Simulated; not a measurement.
# Sb2Na6, PBE with spin-orbit coupling: a self-consistent calculation at fixed positions

Program: an electronic-structure code (development build), plane waves with its own PAW datasets. The cell is a known structure type with other elements put in, at an estimated volume, with no exact symmetry. It was generated, and needn't be a real material.

## Input

Lengths are in Å, energies in eV and positions fractional. Keys for the starting density, mixing and convergence are left out.

```yaml
crystal:
  lattice:
    - [5.30925143, 0.06492922, 0.12363393]
    - [-2.59839547, 4.54749572, -0.02601617]
    - [0.21839486, 0.07302544, 9.33872203]
  atoms:
    - { symbol: Sb, position: [0.342009, 0.667086, 0.24822] }
    - { symbol: Sb, position: [0.672391, 0.318074, 0.748131] }
    - { symbol: Na, position: [0.992271, 0.000897, 0.253855] }
    - { symbol: Na, position: [0.004315, 0.001834, 0.748874] }
    - { symbol: Na, position: [0.346513, 0.675765, 0.579012] }
    - { symbol: Na, position: [0.676389, 0.332749, 0.085941] }
    - { symbol: Na, position: [0.349515, 0.67677, 0.910362] }
    - { symbol: Na, position: [0.674313, 0.347536, 0.418511] }
kpoints:
  mp_grid: { grid: [4, 4, 2], shift: [0.5, 0.5, 0.0] }
magnetization:
  noncollinear: true
  spin_orbit: true
scf:
  occupations: { method: fermi_dirac }
hamiltonian:
  pseudopotentials: { kind: paw_fr }
  xc: pbe
basis:
  ecutwfc: 420
```

## Result

- Free energy: -21895.9171 eV per cell, -2736.9896 eV per atom (its zero depends on the PAW datasets)
- Energy extrapolated to zero smearing: -21895.9166 eV per cell
- Valence electrons: 84
- k-points at the start of the run: 16
- Spin: spinor wavefunctions, with every site's spin moment under 0.01 μB

Electrons near each atom are the smooth valence density's integral over a sphere (radii in Å: Sb 1.40, Na 1.40). The spheres may overlap, only waves up to 11 Å⁻¹ are summed, and the values aren't ionic charges.

| Atom | Electrons |
|---|---|
| Sb 1 | 13.16 |
| Sb 2 | 13.16 |
| Na 3 | 8.32 |
| Na 4 | 8.32 |
| Na 5 | 8.27 |
| Na 6 | 8.26 |
| Na 7 | 8.26 |
| Na 8 | 8.27 |

Long-wave Fourier components of the smooth valence density, as its integral over the cell times exp(-iG·r), in electrons:

| h k l | d, Å | Re | Im |
|---|---|---|---|
| 0 0 1 | 9.330 | -0.69 | 0.05 |
| 0 0 2 | 4.665 | -24.2 | 0.00 |
| 1 0 0 | 4.638 | -12.6 | 1.87 |
| 0 1 0 | 4.579 | -10.6 | 0.14 |
| 1 -1 0 | 4.543 | -12.3 | 1.80 |
| 1 0 1 | 4.235 | -6.28 | -0.09 |
| 1 -1 1 | 4.137 | 5.88 | -1.01 |
| 0 1 1 | 4.135 | 7.48 | 1.36 |
| 0 1 -1 | 4.087 | -6.44 | -1.77 |
| 1 0 -1 | 4.076 | 5.81 | 0.08 |
| 1 -1 -1 | 4.033 | -6.75 | 1.89 |
| 1 0 2 | 3.371 | -10.5 | 0.12 |
| 1 -1 2 | 3.308 | -10.6 | -0.18 |
| 0 1 2 | 3.292 | -12.7 | 0.69 |

This state isn't known to be the ground state.
